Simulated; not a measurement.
# O4Zr2, PBE: a self-consistent calculation at fixed positions

Program: an electronic-structure code (development build), plane waves with its own PAW datasets. The cell matches entry 1525705 of the Crystallography Open Database, at 1.000 times its volume per atom.

## Input

Lengths are in Å, energies in eV and positions fractional. Keys for the starting density, mixing and convergence are left out.

```yaml
crystal:
  lattice:
    - [3.5781, 0.0, 0.0]
    - [0.0, 3.5781, 0.0]
    - [0.0, 0.0, 5.1623]
  atoms:
    - { symbol: O, position: [0.0, 0.5, 0.0484] }
    - { symbol: O, position: [0.0, 0.5, 0.5484] }
    - { symbol: O, position: [0.5, 0.0, 0.4516] }
    - { symbol: O, position: [0.5, 0.0, 0.9516] }
    - { symbol: Zr, position: [0.0, 0.0, 0.0] }
    - { symbol: Zr, position: [0.5, 0.5, 0.5] }
kpoints:
  mp_grid: { grid: [5, 5, 4], shift: [0.0, 0.0, 0.5] }
magnetization:
  spin_polarized: false
scf:
  occupations: { method: fermi_dirac }
  lower_state_search: "off"
hamiltonian:
  pseudopotentials: { kind: paw }
  xc: pbe
basis:
  ecutwfc: 420
```

## Result

- Free energy: -10637.8919 eV per cell, -1772.9820 eV per atom (its zero depends on the PAW datasets)
- Energy extrapolated to zero smearing: -10637.8919 eV per cell
- Valence electrons: 48
- k-points at the start of the run: 12
- Spin: not polarised

Electrons near each atom are the smooth valence density's integral over a sphere (radii in Å: O 0.95, Zr 1.40). The spheres may overlap, only waves up to 11 Å⁻¹ are summed, and the values aren't ionic charges.

| Atom | Electrons |
|---|---|
| O 1 | 6.03 |
| O 2 | 6.03 |
| O 3 | 6.03 |
| O 4 | 6.03 |
| Zr 5 | 12.04 |
| Zr 6 | 12.04 |

Long-wave Fourier components of the smooth valence density, as its integral over the cell times exp(-iG·r), in electrons:

| h k l | d, Å | Re | Im |
|---|---|---|---|
| 0 1 1 | 2.941 | 11.6 | 0.00 |
| 0 1 -1 | 2.941 | 11.6 | 0.00 |
| 1 0 1 | 2.941 | 11.6 | 0.00 |
| 1 0 -1 | 2.941 | 11.6 | 0.00 |
| 0 0 2 | 2.581 | 23.9 | 0.00 |
| 1 1 0 | 2.530 | -6.65 | 0.00 |
| 1 -1 0 | 2.530 | -6.65 | 0.00 |
| 0 1 2 | 2.093 | 0.00 | 7.57 |
| 0 1 -2 | 2.093 | 0.00 | -7.57 |
| 1 0 2 | 2.093 | 0.00 | -7.57 |
| 1 0 -2 | 2.093 | 0.00 | 7.57 |
| 1 1 2 | 1.807 | -3.49 | 0.00 |
| 1 1 -2 | 1.807 | -3.49 | 0.00 |
| 1 -1 2 | 1.807 | -3.49 | 0.00 |

This state isn't known to be the ground state.
